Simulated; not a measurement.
# Tl2Sn2CCe3In, PBE: a self-consistent calculation at fixed positions

Program: an electronic-structure code (development build), plane waves with its own PAW datasets. The cell is a stack of two films. It was generated, and needn't be a real material.

## Input

Lengths are in Å, energies in eV and positions fractional. Keys for the starting density, mixing and convergence are left out.

```yaml
crystal:
  lattice:
    - [5.328605, 0.004876, -0.018252]
    - [-0.004876, -5.019356, 0.035339]
    - [-0.035483, -0.068702, 9.933066]
  atoms:
    - { symbol: Tl, position: [0.276124, 0.875303, 0.107116] }
    - { symbol: Sn, position: [0.265469, 0.398606, 0.332825] }
    - { symbol: Sn, position: [0.76593, 0.893299, 0.328532] }
    - { symbol: Tl, position: [0.770792, 0.385104, 0.106354] }
    - { symbol: C, position: [0.756043, 0.673576, 0.592962] }
    - { symbol: Ce, position: [0.755587, 0.686329, 0.8485] }
    - { symbol: Ce, position: [0.74653, 0.183288, 0.593002] }
    - { symbol: Ce, position: [0.265305, 0.684166, 0.595302] }
    - { symbol: In, position: [0.257647, 0.182514, 0.846445] }
kpoints:
  mp_grid: { grid: [4, 4, 2], shift: [0.5, 0.5, 0.0] }
magnetization:
  spin_polarized: false
scf:
  occupations: { method: fermi_dirac }
  lower_state_search: "off"
hamiltonian:
  pseudopotentials: { kind: paw }
  xc: pbe
basis:
  ecutwfc: 420
```

## Result

- Free energy: -60512.0466 eV per cell, -6723.5607 eV per atom (its zero depends on the PAW datasets)
- Energy extrapolated to zero smearing: -60511.7008 eV per cell
- Valence electrons: 107
- k-points at the start of the run: 16
- Spin: not polarised

Electrons near each atom are the smooth valence density's integral over a sphere (radii in Å: Tl 1.40, Sn 1.40, C 1.06, Ce 1.40, In 1.40). The spheres may overlap, only waves up to 11 Å⁻¹ are summed, and the values aren't ionic charges.

| Atom | Electrons |
|---|---|
| Tl 1 | 11.24 |
| Sn 2 | 12.14 |
| Sn 3 | 12.11 |
| Tl 4 | 11.28 |
| C 5 | 3.57 |
| Ce 6 | 9.33 |
| Ce 7 | 9.40 |
| Ce 8 | 9.35 |
| In 9 | 11.41 |

Long-wave Fourier components of the smooth valence density, as its integral over the cell times exp(-iG·r), in electrons:

| h k l | d, Å | Re | Im |
|---|---|---|---|
| 0 0 1 | 9.932 | -1.72 | -5.02 |
| 1 0 0 | 5.329 | -1.42 | 1.36 |
| 0 1 0 | 5.019 | -1.16 | 1.74 |
| 0 0 2 | 4.966 | -6.10 | -1.46 |
| 1 0 -1 | 4.709 | -0.03 | -3.39 |
| 1 0 1 | 4.682 | 0.65 | -4.33 |
| 0 1 1 | 4.505 | 2.58 | -2.81 |
| 0 1 -1 | 4.455 | 1.04 | -3.69 |
| 1 -1 0 | 3.657 | 4.93 | 0.83 |
| 1 1 0 | 3.650 | -5.76 | 0.28 |
| 1 0 -2 | 3.646 | -5.81 | 1.46 |
| 1 0 2 | 3.620 | 5.32 | 2.72 |
| 0 1 2 | 3.555 | 3.70 | 3.80 |
| 0 1 -2 | 3.506 | -6.51 | -0.94 |

This state isn't known to be the ground state.
